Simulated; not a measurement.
# Cl4K2Pd, a composed functional: a self-consistent calculation at fixed positions

Program: an electronic-structure code (development build), plane waves with its own PAW datasets. The cell is disordered. It was generated, and needn't be a real material.

## Input

Lengths are in Å, energies in eV and positions fractional. Keys for the starting density, mixing and convergence are left out.

```yaml
crystal:
  lattice:
    - [5.43044, 0.645946, 0.913573]
    - [0.142299, 5.490428, 0.603297]
    - [-1.423313, -0.29613, 6.638463]
  atoms:
    - { symbol: Cl, position: [0.071085, 0.95406, 0.666374] }
    - { symbol: Cl, position: [0.999556, 0.218386, 0.220017] }
    - { symbol: Cl, position: [0.044057, 0.423384, 0.747159] }
    - { symbol: Cl, position: [0.33068, 0.402676, 0.052825] }
    - { symbol: K, position: [0.596333, 0.862008, 0.98613] }
    - { symbol: K, position: [0.547717, 0.253483, 0.497665] }
    - { symbol: Pd, position: [0.087903, 0.71254, 0.317157] }
kpoints:
  mp_grid: { grid: [4, 4, 3], shift: [0.5, 0.5, 0.5] }
magnetization:
  spin_polarized: false
scf:
  occupations: { method: fermi_dirac, width: 0.1498 }
  lower_state_search: "off"
hamiltonian:
  pseudopotentials: { kind: paw }
  xc: { exchange: rpw86, correlation: lyp }
basis:
  ecutwfc: 420
```

## Result

- Free energy: -14519.0011 eV per cell, -2074.1430 eV per atom (its zero depends on the PAW datasets)
- Energy extrapolated to zero smearing: -14518.7739 eV per cell
- Valence electrons: 64
- k-points at the start of the run: 24
- Spin: not polarised

Electrons near each atom are the smooth valence density's integral over a sphere (radii in Å: Cl 1.28, K 1.40, Pd 1.40). The spheres may overlap, only waves up to 11 Å⁻¹ are summed, and the values aren't ionic charges.

| Atom | Electrons |
|---|---|
| Cl 1 | 6.09 |
| Cl 2 | 6.15 |
| Cl 3 | 6.09 |
| Cl 4 | 6.18 |
| K 5 | 7.79 |
| K 6 | 7.80 |
| Pd 7 | 16.87 |

Long-wave Fourier components of the smooth valence density, as its integral over the cell times exp(-iG·r), in electrons:

| h k l | d, Å | Re | Im |
|---|---|---|---|
| 0 0 1 | 6.772 | -2.91 | -11.0 |
| 1 0 0 | 5.464 | 14.3 | -11.0 |
| 0 1 0 | 5.443 | -2.36 | 3.42 |
| 0 1 1 | 4.388 | 7.04 | 4.83 |
| 1 0 -1 | 4.382 | -2.73 | 8.72 |
| 1 1 0 | 4.213 | 1.05 | 16.2 |
| 1 0 1 | 4.135 | -13.0 | -4.94 |
| 0 1 -1 | 4.111 | -7.65 | -2.08 |
| 1 1 1 | 3.587 | -0.97 | -14.0 |
| 1 -1 0 | 3.577 | -6.62 | -2.96 |
| 1 1 -1 | 3.568 | -21.5 | -2.87 |
| 0 0 2 | 3.386 | -4.03 | 2.86 |
| 1 -1 -1 | 3.277 | 11.3 | 12.0 |
| 1 -1 1 | 3.060 | 1.74 | 22.2 |

This state isn't known to be the ground state.
